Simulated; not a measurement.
# Sr4Sb4Zn2, r2SCAN: a self-consistent calculation at fixed positions

Program: an electronic-structure code (development build), plane waves with its own PAW datasets. The cell is a known structure type with other elements put in, then strained and with its atoms displaced. It was generated, and needn't be a real material.

## Input

Lengths are in Å, energies in eV and positions fractional. Keys for the starting density, mixing and convergence are left out.

```yaml
crystal:
  lattice:
    - [-0.04695, 0.087395, 6.690317]
    - [6.71957, -3.545045, 3.252332]
    - [6.696747, 3.407933, -3.347673]
  atoms:
    - { symbol: Sr, position: [0.308581, 0.057683, 0.672408] }
    - { symbol: Sr, position: [0.709043, 0.925154, 0.338049] }
    - { symbol: Sr, position: [0.224375, 0.656857, 0.079343] }
    - { symbol: Sr, position: [0.786745, 0.343653, 0.923347] }
    - { symbol: Sb, position: [0.297953, 0.819027, 0.412799] }
    - { symbol: Sb, position: [0.697285, 0.201757, 0.597011] }
    - { symbol: Sb, position: [0.229271, 0.399031, 0.823978] }
    - { symbol: Sb, position: [0.791933, 0.596117, 0.188444] }
    - { symbol: Zn, position: [0.254697, 0.499211, 0.49049] }
    - { symbol: Zn, position: [0.77626, 0.487346, 0.528584] }
kpoints:
  mp_grid: { grid: [4, 3, 3], shift: [0.5, 0.0, 0.5] }
magnetization:
  spin_polarized: false
scf:
  occupations: { method: fermi_dirac }
  lower_state_search: "off"
hamiltonian:
  pseudopotentials: { kind: paw }
  xc: r2scan
basis:
  ecutwfc: 500
```

## Result

- Free energy: -46877.9629 eV per cell, -4687.7963 eV per atom (its zero depends on the PAW datasets)
- Energy extrapolated to zero smearing: -46877.9596 eV per cell
- Valence electrons: 124
- k-points at the start of the run: 18
- Spin: not polarised

Electrons near each atom are the smooth valence density's integral over a sphere (radii in Å: Sr 1.40, Sb 1.40, Zn 1.40). The spheres may overlap, only waves up to 11 Å⁻¹ are summed, and the values aren't ionic charges.

| Atom | Electrons |
|---|---|
| Sr 1 | 8.00 |
| Sr 2 | 8.00 |
| Sr 3 | 8.01 |
| Sr 4 | 8.03 |
| Sb 5 | 13.26 |
| Sb 6 | 13.34 |
| Sb 7 | 13.30 |
| Sb 8 | 13.29 |
| Zn 9 | 11.46 |
| Zn 10 | 11.43 |

Long-wave Fourier components of the smooth valence density, as its integral over the cell times exp(-iG·r), in electrons:

| h k l | d, Å | Re | Im |
|---|---|---|---|
| 0 1 1 | 6.707 | 29.4 | -1.11 |
| 0 1 0 | 6.283 | -28.0 | -1.07 |
| 0 0 1 | 6.182 | -26.5 | 1.66 |
| 1 0 -1 | 6.019 | -0.33 | 1.47 |
| 1 1 0 | 5.953 | 1.21 | -0.41 |
| 1 0 0 | 4.911 | -3.05 | -0.40 |
| 1 1 -1 | 4.787 | -1.64 | -0.22 |
| 1 -1 -1 | 4.008 | 17.5 | 2.37 |
| 1 1 1 | 3.918 | -15.6 | 2.32 |
| 1 2 0 | 3.903 | 17.5 | -3.10 |
| 1 0 -2 | 3.890 | -20.9 | -2.02 |
| 0 2 1 | 3.808 | -18.8 | -3.35 |
| 1 -1 -2 | 3.741 | 1.67 | -1.68 |
| 0 1 2 | 3.740 | -17.3 | 2.06 |

This state isn't known to be the ground state.
